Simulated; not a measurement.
# Ni3Se2Hg2, LDA: a self-consistent calculation at fixed positions

Program: an electronic-structure code (development build), plane waves with its own PAW datasets. The cell is a known structure type with other elements put in, at an estimated volume. It was generated, and needn't be a real material.

## Input

Lengths are in Å, energies in eV and positions fractional. Keys for the starting density, mixing and convergence are left out.

```yaml
crystal:
  lattice:
    - [2.749331, 4.761976, 0.0]
    - [-2.749331, 4.761976, 0.0]
    - [0.0, -3.174651, 4.661924]
  atoms:
    - { symbol: Ni, position: [0.0, 0.0, 0.5] }
    - { symbol: Ni, position: [0.5, 0.0, 0.5] }
    - { symbol: Ni, position: [0.0, 0.5, 0.5] }
    - { symbol: Se, position: [0.2809, 0.2809, 0.8427] }
    - { symbol: Se, position: [0.7191, 0.7191, 0.1573] }
    - { symbol: Hg, position: [0.5, 0.5, 0.5] }
    - { symbol: Hg, position: [0.0, 0.0, 0.0] }
kpoints:
  mp_grid: { grid: [4, 4, 4], shift: [0.0, 0.0, 0.5] }
magnetization:
  spin_polarized: false
scf:
  occupations: { method: fermi_dirac }
  lower_state_search: "off"
hamiltonian:
  pseudopotentials: { kind: paw }
  xc: lda
basis:
  ecutwfc: 420
```

## Result

- Free energy: -55132.6370 eV per cell, -7876.0910 eV per atom (its zero depends on the PAW datasets)
- Energy extrapolated to zero smearing: -55132.5706 eV per cell
- Valence electrons: 126
- k-points at the start of the run: 10
- Spin: not polarised

Electrons near each atom are the smooth valence density's integral over a sphere (radii in Å: Ni 1.38, Se 1.40, Hg 1.40). The spheres may overlap, only waves up to 11 Å⁻¹ are summed, and the values aren't ionic charges.

| Atom | Electrons |
|---|---|
| Ni 1 | 17.82 |
| Ni 2 | 17.82 |
| Ni 3 | 17.82 |
| Se 4 | 15.22 |
| Se 5 | 15.22 |
| Hg 6 | 18.57 |
| Hg 7 | 18.53 |

Long-wave Fourier components of the smooth valence density, as its integral over the cell times exp(-iG·r), in electrons:

| h k l | d, Å | Re | Im |
|---|---|---|---|
| 0 0 1 | 4.662 | -32.8 | 0.00 |
| 0 1 0 | 4.508 | 10.6 | 0.00 |
| 1 0 0 | 4.508 | 10.6 | 0.00 |
| 1 1 -1 | 4.508 | 10.6 | 0.00 |
| 0 1 -1 | 3.936 | -8.38 | 0.00 |
| 1 1 0 | 3.936 | -8.38 | 0.00 |
| 1 0 -1 | 3.936 | -8.38 | 0.00 |
| 0 1 1 | 2.818 | 25.3 | 0.00 |
| 1 0 1 | 2.818 | 25.3 | 0.00 |
| 1 1 -2 | 2.818 | 25.3 | 0.00 |
| 1 2 -1 | 2.749 | 30.5 | 0.00 |
| 1 -1 0 | 2.749 | 30.5 | 0.00 |
| 2 1 -1 | 2.749 | 30.5 | 0.00 |
| 1 1 1 | 2.412 | -3.20 | 0.00 |

This state isn't known to be the ground state.
